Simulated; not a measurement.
# Yb2In2, PBE: a self-consistent calculation at fixed positions

Program: an electronic-structure code (development build), plane waves with its own PAW datasets. The cell is a known structure type with other elements put in, at an estimated volume. It was generated, and needn't be a real material.

## Input

Lengths are in Å, energies in eV and positions fractional. Keys for the starting density, mixing and convergence are left out.

```yaml
crystal:
  lattice:
    - [3.69632707, 0.0, 3.51295775]
    - [0.0, 3.69632707, 0.0]
    - [3.69632707, 0.0, -3.51295775]
  atoms:
    - { symbol: Yb, position: [0.0, 0.0, 0.0] }
    - { symbol: Yb, position: [0.5, 0.0, 0.5] }
    - { symbol: In, position: [0.0, 0.5, 0.5] }
    - { symbol: In, position: [0.5, 0.5, 0.0] }
kpoints:
  mp_grid: { grid: [4, 5, 4], shift: [0.0, 0.0, 0.0] }
magnetization:
  spin_polarized: false
scf:
  occupations: { method: tetrahedron }
hamiltonian:
  pseudopotentials: { kind: paw }
  xc: pbe
basis:
  ecutwfc: 420
```

## Result

- Free energy: -38787.2969 eV per cell, -9696.8242 eV per atom (its zero depends on the PAW datasets)
- Valence electrons: 74
- k-points at the start of the run: 21
- Spin: not polarised

Electrons near each atom are the smooth valence density's integral over a sphere (radii in Å: Yb 1.40, In 1.40). The spheres may overlap, only waves up to 11 Å⁻¹ are summed, and the values aren't ionic charges.

| Atom | Electrons |
|---|---|
| Yb 1 | 22.12 |
| Yb 2 | 22.12 |
| In 3 | 11.61 |
| In 4 | 11.61 |

Long-wave Fourier components of the smooth valence density, as the integral over the cell of the density times exp(-iG·r), in electrons:

| h k l | d, Å | Re | Im |
|---|---|---|---|
| 0 1 0 | 3.696 | 18.8 | 0.00 |
| 1 0 1 | 3.696 | 18.8 | 0.00 |
| 1 0 -1 | 3.513 | 18.5 | 0.00 |
| 1 1 1 | 2.614 | 43.2 | 0.00 |
| 1 -1 1 | 2.614 | 43.2 | 0.00 |
| 0 0 2 | 2.546 | 42.3 | 0.00 |
| 1 1 -1 | 2.546 | 42.3 | 0.00 |
| 1 -1 -1 | 2.546 | 42.3 | 0.00 |
| 2 0 0 | 2.546 | 42.3 | 0.00 |
| 0 1 2 | 2.097 | 15.2 | 0.00 |
| 0 1 -2 | 2.097 | 15.2 | 0.00 |
| 2 1 0 | 2.097 | 15.2 | 0.00 |
| 2 -1 0 | 2.097 | 15.2 | 0.00 |
| 0 2 0 | 1.848 | 30.1 | 0.00 |

This state isn't known to be the ground state.
